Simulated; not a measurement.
# Na2Au2O4, PBE: a self-consistent calculation at fixed positions

Program: an electronic-structure code (development build), plane waves with its own PAW datasets. The cell is disordered. It was generated, and needn't be a real material.

## Input

Lengths are in Å, energies in eV and positions fractional. Keys for the starting density, mixing and convergence are left out.

```yaml
crystal:
  lattice:
    - [4.787103, 0.865218, -1.38734]
    - [-0.034655, 5.274725, -0.717151]
    - [0.881672, 0.179845, 4.753647]
  atoms:
    - { symbol: Na, position: [0.916382, 0.930613, 0.62414] }
    - { symbol: Na, position: [0.23132, 0.418288, 0.875147] }
    - { symbol: Au, position: [0.783364, 0.244883, 0.142454] }
    - { symbol: Au, position: [0.352757, 0.091538, 0.35266] }
    - { symbol: O, position: [0.47782, 0.795574, 0.982098] }
    - { symbol: O, position: [0.640744, 0.612723, 0.416267] }
    - { symbol: O, position: [0.27268, 0.655055, 0.34519] }
    - { symbol: O, position: [0.727237, 0.488754, 0.76391] }
kpoints:
  mp_grid: { grid: [4, 4, 4], shift: [0.5, 0.5, 0.5] }
magnetization:
  spin_polarized: false
scf:
  occupations: { method: fermi_dirac }
  lower_state_search: "off"
hamiltonian:
  pseudopotentials: { kind: paw }
  xc: pbe
basis:
  ecutwfc: 420
```

## Result

- Free energy: -31528.6438 eV per cell, -3941.0805 eV per atom (its zero depends on the PAW datasets)
- Energy extrapolated to zero smearing: -31528.5603 eV per cell
- Valence electrons: 80
- k-points at the start of the run: 32
- Spin: not polarised

Electrons near each atom are the smooth valence density's integral over a sphere (radii in Å: Na 1.40, Au 1.40, O 0.95). The spheres may overlap, only waves up to 11 Å⁻¹ are summed, and the values aren't ionic charges.

| Atom | Electrons |
|---|---|
| Na 1 | 8.29 |
| Na 2 | 8.30 |
| Au 3 | 17.70 |
| Au 4 | 17.66 |
| O 5 | 5.27 |
| O 6 | 5.27 |
| O 7 | 5.30 |
| O 8 | 5.32 |

Long-wave Fourier components of the smooth valence density, as its integral over the cell times exp(-iG·r), in electrons:

| h k l | d, Å | Re | Im |
|---|---|---|---|
| 0 1 0 | 5.199 | 3.18 | -12.3 |
| 1 0 0 | 4.943 | -8.77 | 2.31 |
| 0 0 1 | 4.803 | -1.36 | -14.8 |
| 1 1 0 | 3.987 | 5.23 | -8.02 |
| 0 1 -1 | 3.678 | 1.57 | 0.93 |
| 1 0 -1 | 3.578 | 3.53 | -3.54 |
| 0 1 1 | 3.394 | -20.5 | -18.0 |
| 1 0 1 | 3.325 | -1.76 | 15.4 |
| 1 -1 0 | 3.280 | -4.15 | -0.53 |
| 1 1 -1 | 3.268 | 14.9 | 1.71 |
| 1 1 1 | 2.901 | -2.69 | -3.52 |
| 1 -1 1 | 2.711 | -17.6 | 29.4 |
| 1 -1 -1 | 2.705 | -6.54 | -1.10 |
| 0 2 0 | 2.599 | 0.90 | -4.53 |

This state isn't known to be the ground state.
